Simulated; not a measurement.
# CuScO2, PBE: a self-consistent calculation at fixed positions

Program: an electronic-structure code (development build), plane waves with its own PAW datasets. The cell is a known structure type with other elements put in, then strained and with its atoms displaced. It was generated, and needn't be a real material.

## Input

Lengths are in Å, energies in eV and positions fractional. Keys for the starting density, mixing and convergence are left out.

```yaml
crystal:
  lattice:
    - [1.529018, 2.888005, -0.0749]
    - [-1.67356, 2.971456, -0.142915]
    - [0.154793, -2.150275, 5.642578]
  atoms:
    - { symbol: Cu, position: [0.016, 0.001674, 0.000797] }
    - { symbol: Sc, position: [0.513611, 0.499326, 0.497643] }
    - { symbol: O, position: [0.085824, 0.093617, 0.301203] }
    - { symbol: O, position: [0.891175, 0.875599, 0.674957] }
kpoints:
  mp_grid: { grid: [7, 6, 3], shift: [0.5, 0.0, 0.0] }
magnetization:
  spin_polarized: false
scf:
  occupations: { method: methfessel_paxton, width: 0.0599 }
  lower_state_search: "off"
hamiltonian:
  pseudopotentials: { kind: paw }
  xc: pbe
basis:
  ecutwfc: 420
```

## Result

- Free energy: -9899.9599 eV per cell, -2474.9900 eV per atom (its zero depends on the PAW datasets)
- Energy extrapolated to zero smearing: -9899.9599 eV per cell
- Valence electrons: 42
- k-points at the start of the run: 64
- Spin: not polarised

Electrons near each atom are the smooth valence density's integral over a sphere (radii in Å: Cu 1.40, Sc 1.40, O 0.95). The spheres may overlap, only waves up to 11 Å⁻¹ are summed, and the values aren't ionic charges.

| Atom | Electrons |
|---|---|
| Cu 1 | 19.48 |
| Sc 2 | 9.88 |
| O 3 | 5.82 |
| O 4 | 5.77 |

Long-wave Fourier components of the smooth valence density, as its integral over the cell times exp(-iG·r), in electrons:

| h k l | d, Å | Re | Im |
|---|---|---|---|
| 0 0 1 | 5.556 | 4.13 | -0.55 |
| 1 1 -1 | 2.913 | 15.1 | -0.26 |
| 0 1 0 | 2.791 | 14.7 | 0.48 |
| 0 0 2 | 2.778 | 14.1 | -0.86 |
| 0 1 -1 | 2.768 | 22.2 | -0.09 |
| 1 0 0 | 2.712 | 14.9 | -0.39 |
| 1 1 0 | 2.698 | 21.6 | -1.60 |
| 1 0 -1 | 2.612 | 20.7 | -1.85 |
| 1 1 -2 | 2.476 | 11.5 | -2.06 |
| 1 0 1 | 2.294 | 11.3 | -2.57 |
| 0 1 1 | 2.288 | 11.1 | -1.19 |
| 0 1 -2 | 2.250 | 0.59 | 0.48 |
| 1 1 1 | 2.124 | 1.06 | -2.69 |
| 1 0 -2 | 2.122 | 1.04 | -0.08 |

This state isn't known to be the ground state.
